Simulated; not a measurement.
# La2NiO4, r2SCAN +U: a self-consistent calculation at fixed positions

Program: an electronic-structure code (development build), plane waves with its own PAW datasets. The cell matches entry 2002186 of the Crystallography Open Database, at 0.980 times its volume per atom.

## Input

Lengths are in Å, energies in eV and positions fractional. Keys for the starting density, mixing and convergence are left out.

```yaml
crystal:
  lattice:
    - [-1.92484762, 1.92484762, 6.29846293]
    - [1.92484762, -1.92484762, 6.29846293]
    - [1.92484762, 1.92484762, -6.29846293]
  atoms:
    - { symbol: La, position: [0.3625, 0.3625, 0.0] }
    - { symbol: La, position: [0.6375, 0.6375, 0.0] }
    - { symbol: Ni, position: [0.0, 0.0, 0.0] }
    - { symbol: O, position: [0.5, 0.0, 0.5] }
    - { symbol: O, position: [0.0, 0.5, 0.5] }
    - { symbol: O, position: [0.1797, 0.1797, 0.0] }
    - { symbol: O, position: [0.8203, 0.8203, 0.0] }
kpoints:
  mp_grid: { grid: [5, 5, 7], shift: [0.0, 0.0, 0.0] }
magnetization:
  spin_polarized: true
scf:
  occupations: { method: methfessel_paxton, width: 0.0154 }
hamiltonian:
  pseudopotentials: { kind: paw }
  xc: r2scan
  hubbard:
    projectors: all-electron-ortho-atomic
    sites: [{ species: Ni, l: d, u_eff: 6.02 }]
basis:
  ecutwfc: 500
```

## Result

- Free energy: -20658.0999 eV per cell, -2951.1571 eV per atom (its zero depends on the PAW datasets)
- Energy extrapolated to zero smearing: -20658.0999 eV per cell
- Valence electrons: 64
- k-points at the start of the run: 54
- Spin: collinear
- Total spin moment of the cell: about 2.0 μB

Electrons near each atom are the smooth valence density's integral over a sphere (radii in Å: La 1.40, Ni 1.38, O 0.95). The spheres may overlap, only waves up to 11 Å⁻¹ are summed, and the values aren't ionic charges. The spin moments are the program's own, from other spheres that don't overlap.

| Atom | Electrons | Spin moment, μB |
|---|---|---|
| La 1 | 8.22 | 0.00 |
| La 2 | 8.22 | 0.00 |
| Ni 3 | 18.19 | 1.71 |
| O 4 | 5.82 | 0.06 |
| O 5 | 5.82 | 0.06 |
| O 6 | 5.68 | 0.04 |
| O 7 | 5.68 | 0.04 |

Eigenvalues of the Hubbard occupation matrices (spin up; spin down):

- Ni 3 3d: 0.99 0.99 0.99 0.99 1.00; 0.09 0.15 0.99 0.99 0.99

Long-wave Fourier components of the smooth valence density, as its integral over the cell times exp(-iG·r), in electrons:

| h k l | d, Å | Re | Im |
|---|---|---|---|
| 1 1 -1 | 6.298 | 18.2 | 0.00 |
| 1 0 -1 | 3.682 | 11.9 | 0.00 |
| 0 1 0 | 3.682 | 11.9 | 0.00 |
| 0 1 -1 | 3.682 | 11.9 | 0.00 |
| 1 0 0 | 3.682 | 11.9 | 0.00 |
| 2 2 -2 | 3.149 | 13.1 | 0.00 |
| 2 1 -2 | 2.838 | 10.8 | 0.00 |
| 1 2 -2 | 2.838 | 10.8 | 0.00 |
| 1 2 -1 | 2.838 | 10.8 | 0.00 |
| 2 1 -1 | 2.838 | 10.8 | 0.00 |
| 1 -1 0 | 2.722 | 19.6 | 0.00 |
| 0 0 1 | 2.722 | 19.6 | 0.00 |
| 2 0 -1 | 2.499 | -1.70 | 0.00 |
| 0 2 -1 | 2.499 | -1.70 | 0.00 |

This state isn't known to be the ground state.
